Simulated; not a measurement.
# IPBi2O4, r2SCAN: a self-consistent calculation at fixed positions

Program: an electronic-structure code (development build), plane waves with its own PAW datasets. The cell is a known structure type with other elements put in, at an estimated volume. It was generated, and needn't be a real material.

## Input

Lengths are in Å, energies in eV and positions fractional. Keys for the starting density, mixing and convergence are left out.

```yaml
crystal:
  lattice:
    - [3.878838, 0.0, 0.0]
    - [0.0, 3.878838, 0.0]
    - [0.0, 0.0, 9.557457]
  atoms:
    - { symbol: I, position: [0.0, 0.0, 0.5] }
    - { symbol: P, position: [0.0, 0.0, 0.0] }
    - { symbol: Bi, position: [0.5, 0.5, 0.7429] }
    - { symbol: Bi, position: [0.5, 0.5, 0.2571] }
    - { symbol: O, position: [0.5, 0.0, 0.862] }
    - { symbol: O, position: [0.0, 0.5, 0.862] }
    - { symbol: O, position: [0.5, 0.0, 0.138] }
    - { symbol: O, position: [0.0, 0.5, 0.138] }
kpoints:
  mp_grid: { grid: [5, 5, 2], shift: [0.0, 0.0, 0.0] }
magnetization:
  spin_polarized: false
scf:
  occupations: { method: fermi_dirac }
  lower_state_search: "off"
hamiltonian:
  pseudopotentials: { kind: paw }
  xc: r2scan
total_charge: -1
basis:
  ecutwfc: 500
```

## Result

- Free energy: -35368.4885 eV per cell, -4421.0611 eV per atom (its zero depends on the PAW datasets)
- Energy extrapolated to zero smearing: -35368.4545 eV per cell
- Valence electrons: 77
- k-points at the start of the run: 12
- Spin: not polarised

Electrons near each atom are the smooth valence density's integral over a sphere (radii in Å: I 1.40, P 1.39, Bi 1.40, O 0.95). The spheres may overlap, only waves up to 11 Å⁻¹ are summed, and the values aren't ionic charges.

| Atom | Electrons |
|---|---|
| I 1 | 15.23 |
| P 2 | 3.88 |
| Bi 3 | 12.81 |
| Bi 4 | 12.81 |
| O 5 | 5.64 |
| O 6 | 5.64 |
| O 7 | 5.64 |
| O 8 | 5.64 |

Long-wave Fourier components of the smooth valence density, as its integral over the cell times exp(-iG·r), in electrons:

| h k l | d, Å | Re | Im |
|---|---|---|---|
| 0 0 1 | 9.557 | 2.37 | 0.00 |
| 0 0 2 | 4.779 | -8.99 | 0.00 |
| 0 1 0 | 3.879 | -4.85 | 0.00 |
| 1 0 0 | 3.879 | -4.85 | 0.00 |
| 0 1 1 | 3.594 | -8.49 | 0.00 |
| 0 1 -1 | 3.594 | -8.49 | 0.00 |
| 1 0 1 | 3.594 | -8.49 | 0.00 |
| 1 0 -1 | 3.594 | -8.49 | 0.00 |
| 0 0 3 | 3.186 | -22.5 | 0.00 |
| 0 1 2 | 3.012 | 27.5 | 0.00 |
| 0 1 -2 | 3.012 | 27.5 | 0.00 |
| 1 0 2 | 3.012 | 27.5 | 0.00 |
| 1 0 -2 | 3.012 | 27.5 | 0.00 |
| 1 1 0 | 2.743 | 7.87 | 0.00 |

This state isn't known to be the ground state.
